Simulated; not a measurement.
# ThC2, r2SCAN0: a self-consistent calculation at fixed positions

Program: an electronic-structure code (development build), plane waves with its own PAW datasets. The cell is a known structure type with other elements put in, at an estimated volume. It was generated, and needn't be a real material.

## Input

Lengths are in Å, energies in eV and positions fractional. Keys for the starting density, mixing and convergence are left out.

```yaml
crystal:
  lattice:
    - [0.0, 3.928251, 0.0]
    - [3.928251, 0.0, 0.0]
    - [1.964126, 1.964126, -3.281198]
  atoms:
    - { symbol: Th, position: [0.0, 0.0, 0.0] }
    - { symbol: C, position: [0.403, 0.403, 0.194] }
    - { symbol: C, position: [0.597, 0.597, 0.806] }
kpoints:
  mp_grid: { grid: [3, 3, 3], shift: [0, 0, 0] }
magnetization:
  spin_polarized: false
scf:
  occupations: { method: fermi_dirac }
hamiltonian:
  pseudopotentials: { kind: paw }
  xc: r2scan0
basis:
  ecutwfc: 500
```

## Result

The hybrid ran on the mesh above. Its free energy and density were then corrected to a 5×5×6 mesh, by adding the change that an r2SCAN run showed between the two meshes.

- Free energy: -13744.9003 eV per cell, -4581.6334 eV per atom (its zero depends on the PAW datasets)
- Valence electrons: 20
- k-points at the start of the run: 6
- Spin: not polarised

Electrons near each atom are the smooth valence density's integral over a sphere (radii in Å: Th 1.40, C 1.06). The spheres may overlap, only waves up to 11 Å⁻¹ are summed, and the values aren't ionic charges.

| Atom | Electrons |
|---|---|
| Th 1 | 8.39 |
| C 2 | 4.30 |
| C 3 | 4.30 |

Long-wave Fourier components of the smooth valence density, as the integral over the cell of the density times exp(-iG·r), in electrons:

| h k l | d, Å | Re | Im |
|---|---|---|---|
| 0 1 0 | 3.370 | 0.32 | 0.00 |
| 0 1 1 | 3.370 | 0.32 | 0.00 |
| 1 0 0 | 3.370 | 0.32 | 0.00 |
| 1 0 1 | 3.370 | 0.32 | 0.00 |
| 0 0 1 | 3.281 | 5.90 | 0.00 |
| 1 -1 0 | 2.778 | 7.58 | 0.00 |
| 1 1 1 | 2.778 | 7.59 | 0.00 |
| 1 1 2 | 2.120 | 2.32 | 0.00 |
| 1 -1 1 | 2.120 | 2.32 | 0.00 |
| 1 -1 -1 | 2.120 | 2.32 | 0.00 |
| 1 1 0 | 2.120 | 2.31 | 0.00 |
| 0 2 1 | 1.964 | 3.27 | 0.00 |
| 2 0 1 | 1.964 | 3.27 | 0.00 |
| 0 1 2 | 1.911 | 1.29 | 0.00 |

This state isn't known to be the ground state.
